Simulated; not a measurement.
# Ga3PSe7, PBEsol with spin-orbit coupling: a self-consistent calculation at fixed positions

Program: an electronic-structure code (development build), plane waves with its own PAW datasets. The cell is a known structure type with other elements put in, at an estimated volume. It was generated, and needn't be a real material.

## Input

Lengths are in Å, energies in eV and positions fractional. Keys for the starting density, mixing and convergence are left out.

```yaml
crystal:
  lattice:
    - [5.001831, 2.887804, 2.844833]
    - [-5.001831, 2.887804, 2.844833]
    - [0.0, -5.775621, 2.844833]
  atoms:
    - { symbol: Ga, position: [0.54154, 0.15132, 0.54154] }
    - { symbol: Ga, position: [0.54154, 0.54154, 0.15132] }
    - { symbol: Ga, position: [0.15132, 0.54154, 0.54154] }
    - { symbol: P, position: [0.0, 0.0, 0.0] }
    - { symbol: Se, position: [0.234, 0.234, 0.234] }
    - { symbol: Se, position: [0.3898, 0.7683, 0.3898] }
    - { symbol: Se, position: [0.3898, 0.3898, 0.7683] }
    - { symbol: Se, position: [0.7683, 0.3898, 0.3898] }
    - { symbol: Se, position: [0.8332, 0.1523, 0.8332] }
    - { symbol: Se, position: [0.8332, 0.8332, 0.1523] }
    - { symbol: Se, position: [0.1523, 0.8332, 0.8332] }
kpoints:
  mp_grid: { grid: [3, 3, 3], shift: [0.0, 0.0, 0.0] }
magnetization:
  noncollinear: true
  spin_orbit: true
scf:
  occupations: { method: fermi_dirac }
hamiltonian:
  pseudopotentials: { kind: paw_fr }
  xc: pbesol
basis:
  ecutwfc: 420
```

## Result

- Free energy: -49937.4484 eV per cell, -4539.7680 eV per atom (its zero depends on the PAW datasets)
- Energy extrapolated to zero smearing: -49937.4322 eV per cell
- Valence electrons: 156
- k-points at the start of the run: 6
- Spin: spinor wavefunctions, with every site's spin moment under 0.01 μB

Electrons near each atom are the smooth valence density's integral over a sphere (radii in Å: Ga 1.40, P 1.39, Se 1.40). The spheres may overlap, only waves up to 11 Å⁻¹ are summed, and the values aren't ionic charges.

| Atom | Electrons |
|---|---|
| Ga 1 | 12.25 |
| Ga 2 | 12.25 |
| Ga 3 | 12.25 |
| P 4 | 7.08 |
| Se 5 | 15.45 |
| Se 6 | 15.18 |
| Se 7 | 15.18 |
| Se 8 | 15.18 |
| Se 9 | 15.55 |
| Se 10 | 15.55 |
| Se 11 | 15.55 |

Long-wave Fourier components of the smooth valence density, as its integral over the cell times exp(-iG·r), in electrons:

| h k l | d, Å | Re | Im |
|---|---|---|---|
| 0 1 0 | 6.080 | -8.15 | -8.57 |
| 1 0 0 | 6.080 | -8.15 | -8.57 |
| 0 0 1 | 6.080 | -8.15 | -8.57 |
| 1 -1 0 | 5.002 | 7.11 | 0.00 |
| 0 1 -1 | 5.002 | 7.11 | 0.00 |
| 1 0 -1 | 5.002 | 7.11 | 0.00 |
| 1 -1 1 | 3.863 | 41.8 | -19.9 |
| 1 -1 -1 | 3.863 | 41.8 | 19.9 |
| 1 1 -1 | 3.863 | 41.8 | -19.9 |
| 0 1 1 | 3.828 | 26.5 | 15.7 |
| 1 0 1 | 3.828 | 26.5 | 15.7 |
| 1 1 0 | 3.828 | 26.5 | 15.7 |
| 1 -2 0 | 3.057 | -4.28 | 3.81 |
| 2 -1 0 | 3.057 | -4.28 | -3.81 |

This state isn't known to be the ground state.
